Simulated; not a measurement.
# YBRh3, a composed functional: a self-consistent calculation at fixed positions

Program: an electronic-structure code (development build), plane waves with its own PAW datasets. The cell is a known structure type with other elements put in, at an estimated volume. It was generated, and needn't be a real material.

## Input

Lengths are in Å, energies in eV and positions fractional. Keys for the starting density, mixing and convergence are left out.

```yaml
crystal:
  lattice:
    - [4.13987, 0.0, 0.0]
    - [0.0, 4.13987, 0.0]
    - [0.0, 0.0, 4.13987]
  atoms:
    - { symbol: "Y", position: [0.0, 0.0, 0.0] }
    - { symbol: B, position: [0.5, 0.5, 0.5] }
    - { symbol: Rh, position: [0.0, 0.5, 0.5] }
    - { symbol: Rh, position: [0.5, 0.0, 0.5] }
    - { symbol: Rh, position: [0.5, 0.5, 0.0] }
kpoints:
  mp_grid: { grid: [4, 4, 4], shift: [0.5, 0.5, 0.5] }
magnetization:
  spin_polarized: false
scf:
  occupations: { method: fermi_dirac, width: 0.0222 }
  lower_state_search: "off"
hamiltonian:
  pseudopotentials: { kind: paw }
  xc: { exchange: slater, correlation: pbe }
basis:
  ecutwfc: 420
```

## Result

- Free energy: -22537.3156 eV per cell, -4507.4631 eV per atom (its zero depends on the PAW datasets)
- Energy extrapolated to zero smearing: -22537.3079 eV per cell
- Valence electrons: 65
- k-points at the start of the run: 4
- Spin: not polarised

Electrons near each atom are the smooth valence density's integral over a sphere (radii in Å: Y 1.40, B 1.15, Rh 1.40). The spheres may overlap, only waves up to 11 Å⁻¹ are summed, and the values aren't ionic charges.

| Atom | Electrons |
|---|---|
| Y 1 | 9.06 |
| B 2 | 3.53 |
| Rh 3 | 16.51 |
| Rh 4 | 16.51 |
| Rh 5 | 16.51 |

Long-wave Fourier components of the smooth valence density, as its integral over the cell times exp(-iG·r), in electrons:

| h k l | d, Å | Re | Im |
|---|---|---|---|
| 0 0 1 | 4.140 | -7.93 | 0.00 |
| 0 1 0 | 4.140 | -7.93 | 0.00 |
| 1 0 0 | 4.140 | -7.93 | 0.00 |
| 0 1 1 | 2.927 | -4.09 | 0.00 |
| 0 1 -1 | 2.927 | -4.09 | 0.00 |
| 1 0 1 | 2.927 | -4.09 | 0.00 |
| 1 0 -1 | 2.927 | -4.09 | 0.00 |
| 1 1 0 | 2.927 | -4.09 | 0.00 |
| 1 -1 0 | 2.927 | -4.09 | 0.00 |
| 1 1 1 | 2.390 | 28.3 | 0.00 |
| 1 1 -1 | 2.390 | 28.3 | 0.00 |
| 1 -1 1 | 2.390 | 28.3 | 0.00 |
| 1 -1 -1 | 2.390 | 28.3 | 0.00 |
| 0 0 2 | 2.070 | 24.4 | 0.00 |

This state isn't known to be the ground state.
